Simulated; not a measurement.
# Bi4O8Cl2Gd2Te, r2SCAN: a self-consistent calculation at fixed positions

Program: an electronic-structure code (development build), plane waves with its own PAW datasets. The cell is a crystal's, with a point defect. It was generated, and needn't be a real material.

## Input

Lengths are in Å, energies in eV and positions fractional. Keys for the starting density, mixing and convergence are left out.

```yaml
crystal:
  lattice:
    - [8.332023, 0.024091, -0.074284]
    - [0.012046, 4.042179, -0.014569]
    - [-0.0855, -0.033538, 9.574604]
  atoms:
    - { symbol: Bi, position: [0.252689, 0.477139, 0.709766] }
    - { symbol: Bi, position: [0.750858, 0.482924, 0.719858] }
    - { symbol: Bi, position: [0.25726, 0.507954, 0.278037] }
    - { symbol: Bi, position: [0.775296, 0.510843, 0.287753] }
    - { symbol: O, position: [0.255027, 0.021407, 0.83641] }
    - { symbol: O, position: [0.746449, 0.042821, 0.857045] }
    - { symbol: O, position: [0.012309, 0.493243, 0.840843] }
    - { symbol: O, position: [0.505203, 0.515067, 0.838943] }
    - { symbol: O, position: [0.264287, 0.018556, 0.15701] }
    - { symbol: O, position: [0.758323, 0.004482, 0.153852] }
    - { symbol: O, position: [0.008092, 0.495132, 0.156913] }
    - { symbol: O, position: [0.511453, 0.462076, 0.159415] }
    - { symbol: Cl, position: [0.005539, 0.028355, 0.497035] }
    - { symbol: Cl, position: [0.501368, 0.974901, 0.501794] }
    - { symbol: Gd, position: [0.002845, 0.035946, 0.004981], spin: 7.0 }
    - { symbol: Gd, position: [0.50611, 0.991494, 0.989568], spin: 7.0 }
    - { symbol: Te, position: [0.750925, 0.95643, 0.529817] }
kpoints:
  mp_grid: { grid: [2, 5, 2], shift: [0.0, 0.0, 0.0] }
magnetization:
  spin_polarized: true
scf:
  occupations: { method: fermi_dirac }
hamiltonian:
  pseudopotentials: { kind: paw }
  xc: r2scan
total_charge: -2
basis:
  ecutwfc: 500
```

## Result

- Free energy: -82029.1335 eV per cell, -4825.2431 eV per atom (its zero depends on the PAW datasets)
- Energy extrapolated to zero smearing: -82029.0597 eV per cell
- Valence electrons: 176
- k-points at the start of the run: 12
- Spin: collinear
- Total spin moment of the cell: about 14.0 μB

Electrons near each atom are the smooth valence density's integral over a sphere (radii in Å: Bi 1.40, O 0.95, Cl 1.28, Gd 1.40, Te 1.40). The spheres may overlap, only waves up to 11 Å⁻¹ are summed, and the values aren't ionic charges. The spin moments are the program's own, from other spheres that don't overlap.

| Atom | Electrons | Spin moment, μB |
|---|---|---|
| Bi 1 | 12.66 | 0.00 |
| Bi 2 | 12.94 | 0.00 |
| Bi 3 | 12.67 | 0.00 |
| Bi 4 | 12.71 | 0.00 |
| O 5 | 5.64 | -0.01 |
| O 6 | 5.69 | -0.01 |
| O 7 | 5.62 | -0.01 |
| O 8 | 5.65 | -0.01 |
| O 9 | 5.63 | -0.01 |
| O 10 | 5.63 | -0.01 |
| O 11 | 5.67 | -0.01 |
| O 12 | 5.59 | -0.01 |
| Cl 13 | 6.50 | 0.00 |
| Cl 14 | 6.56 | 0.00 |
| Gd 15 | 15.55 | 6.88 |
| Gd 16 | 15.55 | 6.89 |
| Te 17 | 15.02 | 0.00 |

Long-wave Fourier components of the smooth valence density, as its integral over the cell times exp(-iG·r), in electrons:

| h k l | d, Å | Re | Im |
|---|---|---|---|
| 0 0 1 | 9.573 | 20.0 | 3.22 |
| 1 0 0 | 8.331 | 0.89 | 14.7 |
| 1 0 -1 | 6.341 | 1.88 | -9.29 |
| 1 0 1 | 6.230 | -3.00 | -15.6 |
| 0 0 2 | 4.787 | -7.51 | -4.22 |
| 1 0 -2 | 4.183 | -2.15 | 14.2 |
| 2 0 0 | 4.165 | -16.9 | 2.01 |
| 1 0 2 | 4.119 | 1.62 | 10.8 |
| 0 1 0 | 4.042 | 5.54 | -4.47 |
| 2 0 -1 | 3.845 | 30.1 | -0.48 |
| 2 0 1 | 3.795 | 38.7 | -4.65 |
| 0 1 -1 | 3.733 | 11.1 | -8.89 |
| 0 1 1 | 3.714 | 15.7 | -4.72 |
| 1 1 0 | 3.645 | -5.03 | 6.56 |

This state isn't known to be the ground state.
